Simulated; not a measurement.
# LuCu5, PBE: a self-consistent calculation at fixed positions

Program: an electronic-structure code (development build), plane waves with its own PAW datasets. The cell is a known structure type with other elements put in, then strained and with its atoms displaced. It was generated, and needn't be a real material.

## Input

Lengths are in Å, energies in eV and positions fractional. Keys for the starting density, mixing and convergence are left out.

```yaml
crystal:
  lattice:
    - [-0.006811, 3.432918, 3.468293]
    - [3.658581, -0.060755, 3.522237]
    - [3.661731, 3.490013, -0.063906]
  atoms:
    - { symbol: Lu, position: [0.985911, 0.02311, 0.966541] }
    - { symbol: Cu, position: [0.237973, 0.214968, 0.262652] }
    - { symbol: Cu, position: [0.651886, 0.60055, 0.616316] }
    - { symbol: Cu, position: [0.153281, 0.596271, 0.628578] }
    - { symbol: Cu, position: [0.622493, 0.620424, 0.14874] }
    - { symbol: Cu, position: [0.609015, 0.132034, 0.614506] }
kpoints:
  mp_grid: { grid: [5, 4, 4], shift: [0.0, 0.0, 0.5] }
magnetization:
  spin_polarized: false
scf:
  occupations: { method: fermi_dirac }
  lower_state_search: "off"
hamiltonian:
  pseudopotentials: { kind: paw }
  xc: pbe
basis:
  ecutwfc: 420
```

## Result

- Free energy: -47859.0626 eV per cell, -7976.5104 eV per atom (its zero depends on the PAW datasets)
- Energy extrapolated to zero smearing: -47859.0164 eV per cell
- Valence electrons: 120
- k-points at the start of the run: 40
- Spin: not polarised

Electrons near each atom are the smooth valence density's integral over a sphere (radii in Å: Lu 1.40, Cu 1.40). The spheres may overlap, only waves up to 11 Å⁻¹ are summed, and the values aren't ionic charges.

| Atom | Electrons |
|---|---|
| Lu 1 | 22.87 |
| Cu 2 | 18.27 |
| Cu 3 | 18.73 |
| Cu 4 | 18.72 |
| Cu 5 | 18.66 |
| Cu 6 | 18.69 |

Long-wave Fourier components of the smooth valence density, as the integral over the cell of the density times exp(-iG·r), in electrons:

| h k l | d, Å | Re | Im |
|---|---|---|---|
| 0 0 1 | 4.158 | -7.81 | 8.26 |
| 0 1 0 | 4.154 | -4.15 | -0.77 |
| 1 0 0 | 4.066 | -3.40 | 7.07 |
| 1 1 1 | 4.056 | -7.24 | -3.46 |
| 0 1 1 | 3.663 | 10.7 | -0.56 |
| 1 1 0 | 3.526 | 3.27 | -5.62 |
| 1 0 1 | 3.490 | 8.18 | 5.43 |
| 1 0 -1 | 2.544 | 28.5 | -2.43 |
| 1 2 1 | 2.537 | 27.5 | 3.30 |
| 1 -1 0 | 2.529 | 28.4 | -0.02 |
| 1 1 2 | 2.526 | 27.8 | 11.3 |
| 0 1 -1 | 2.523 | 27.0 | 1.72 |
| 2 1 1 | 2.440 | 27.0 | 13.3 |
| 0 1 2 | 2.200 | 28.7 | 32.8 |

This state isn't known to be the ground state.
